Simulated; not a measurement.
# F5AgSn, PBE: a self-consistent calculation at fixed positions

Program: an electronic-structure code (development build), plane waves with its own PAW datasets. The cell is a crystal's, with a point defect. It was generated, and needn't be a real material.

## Input

Lengths are in Å, energies in eV and positions fractional. Keys for the starting density, mixing and convergence are left out.

```yaml
crystal:
  lattice:
    - [5.203853, -0.003086, 0.06232]
    - [-2.531709, 4.624329, -0.012804]
    - [0.129318, -2.738279, 4.968656]
  atoms:
    - { symbol: F, position: [0.235429, 0.81485, 0.726036] }
    - { symbol: F, position: [0.748418, 0.170728, 0.276911] }
    - { symbol: F, position: [0.400259, 0.573307, 0.266948] }
    - { symbol: F, position: [0.87549, 0.115984, 0.725502] }
    - { symbol: F, position: [0.131135, 0.894475, 0.292952] }
    - { symbol: Ag, position: [0.995773, 0.975074, 0.967503] }
    - { symbol: Sn, position: [0.492427, 0.988193, 0.481149] }
kpoints:
  mp_grid: { grid: [4, 5, 4], shift: [0.0, 0.0, 0.5] }
magnetization:
  spin_polarized: false
scf:
  occupations: { method: fermi_dirac, width: 0.0799 }
  lower_state_search: "off"
hamiltonian:
  pseudopotentials: { kind: paw }
  xc: pbe
total_charge: -1
basis:
  ecutwfc: 420
```

## Result

- Free energy: -17649.5986 eV per cell, -2521.3712 eV per atom (its zero depends on the PAW datasets)
- Energy extrapolated to zero smearing: -17649.5752 eV per cell
- Valence electrons: 69
- k-points at the start of the run: 40
- Spin: not polarised

Electrons near each atom are the smooth valence density's integral over a sphere (radii in Å: F 0.96, Ag 1.40, Sn 1.40). The spheres may overlap, only waves up to 11 Å⁻¹ are summed, and the values aren't ionic charges.

| Atom | Electrons |
|---|---|
| F 1 | 6.76 |
| F 2 | 6.76 |
| F 3 | 6.84 |
| F 4 | 6.74 |
| F 5 | 6.77 |
| Ag 6 | 18.20 |
| Sn 7 | 13.22 |

Long-wave Fourier components of the smooth valence density, as its integral over the cell times exp(-iG·r), in electrons:

| h k l | d, Å | Re | Im |
|---|---|---|---|
| 0 0 1 | 4.977 | -0.54 | -4.19 |
| 1 0 0 | 4.448 | 9.37 | -3.90 |
| 0 1 -1 | 4.318 | 3.31 | -5.82 |
| 1 -1 0 | 4.309 | -2.26 | 3.71 |
| 0 1 0 | 4.057 | 33.9 | 5.65 |
| 1 -1 1 | 3.866 | 24.6 | -0.91 |
| 1 0 -1 | 3.760 | 22.5 | -8.12 |
| 1 0 1 | 3.000 | 19.0 | 10.1 |
| 1 -1 -1 | 2.868 | 21.1 | -2.41 |
| 0 1 -2 | 2.803 | 12.5 | -6.37 |
| 1 1 -1 | 2.659 | 10.9 | 4.14 |
| 1 -2 1 | 2.633 | 2.29 | 0.20 |
| 2 -1 0 | 2.599 | 7.37 | -6.19 |
| 0 1 1 | 2.594 | 1.36 | 6.23 |

This state isn't known to be the ground state.
